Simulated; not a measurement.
# Sr2RuO4, a composed functional: a self-consistent calculation at fixed positions

Program: an electronic-structure code (development build), plane waves with its own PAW datasets. The cell matches entry 1008660 of the Crystallography Open Database, at 1.048 times its volume per atom.

## Input

Lengths are in Å, energies in eV and positions fractional. Keys for the starting density, mixing and convergence are left out.

```yaml
crystal:
  lattice:
    - [0.0, 3.924581, 0.0]
    - [3.924581, 0.0, 0.0]
    - [1.96229, 1.96229, -6.458131]
  atoms:
    - { symbol: Sr, position: [0.3526, 0.3526, 0.2948] }
    - { symbol: Sr, position: [0.6474, 0.6474, 0.7052] }
    - { symbol: Ru, position: [0.0, 0.0, 0.0] }
    - { symbol: O, position: [0.5, 0.0, 0.0] }
    - { symbol: O, position: [0.0, 0.5, 0.0] }
    - { symbol: O, position: [0.1625, 0.1625, 0.675] }
    - { symbol: O, position: [0.8375, 0.8375, 0.325] }
kpoints:
  mp_grid: { grid: [3, 3, 2], shift: [0, 0, 0] }
magnetization:
  spin_polarized: false
scf:
  occupations: { method: gaussian, width: 0.0123 }
hamiltonian:
  pseudopotentials: { kind: paw }
  xc:
    exchange: pbe
    correlation: pbe
    exx: { coeff: 0.204, omega: 0.163 }
basis:
  ecutwfc: 420
```

## Result

The hybrid ran on the mesh above. Its free energy and density were then corrected to a 5×5×3 mesh, by adding the change that a PBE run showed between the two meshes.

- Free energy: -15245.9373 eV per cell, -2177.9910 eV per atom (its zero depends on the PAW datasets)
- Valence electrons: 60
- k-points at the start of the run: 8
- Spin: not polarised

Electrons near each atom are the smooth valence density's integral over a sphere (radii in Å: Sr 1.40, Ru 1.40, O 0.95). The spheres may overlap, only waves up to 11 Å⁻¹ are summed, and the values aren't ionic charges.

| Atom | Electrons |
|---|---|
| Sr 1 | 8.04 |
| Sr 2 | 8.04 |
| Ru 3 | 15.66 |
| O 4 | 5.75 |
| O 5 | 5.75 |
| O 6 | 5.64 |
| O 7 | 5.64 |

Long-wave Fourier components of the smooth valence density, as its integral over the cell times exp(-iG·r), in electrons:

| h k l | d, Å | Re | Im |
|---|---|---|---|
| 0 0 1 | 6.458 | 15.7 | 0.00 |
| 0 1 0 | 3.755 | 9.51 | 0.00 |
| 0 1 1 | 3.755 | 9.51 | 0.00 |
| 1 0 0 | 3.755 | 9.51 | 0.00 |
| 1 0 1 | 3.755 | 9.51 | 0.00 |
| 0 0 2 | 3.229 | 5.19 | 0.00 |
| 0 1 2 | 2.900 | 8.56 | 0.00 |
| 0 1 -1 | 2.900 | 8.56 | 0.00 |
| 1 0 2 | 2.900 | 8.56 | 0.00 |
| 1 0 -1 | 2.900 | 8.56 | 0.00 |
| 1 1 1 | 2.775 | 17.3 | 0.00 |
| 1 -1 0 | 2.775 | 17.4 | 0.00 |
| 1 1 0 | 2.550 | -5.71 | 0.00 |
| 1 1 2 | 2.550 | -5.71 | 0.00 |

This state isn't known to be the ground state.
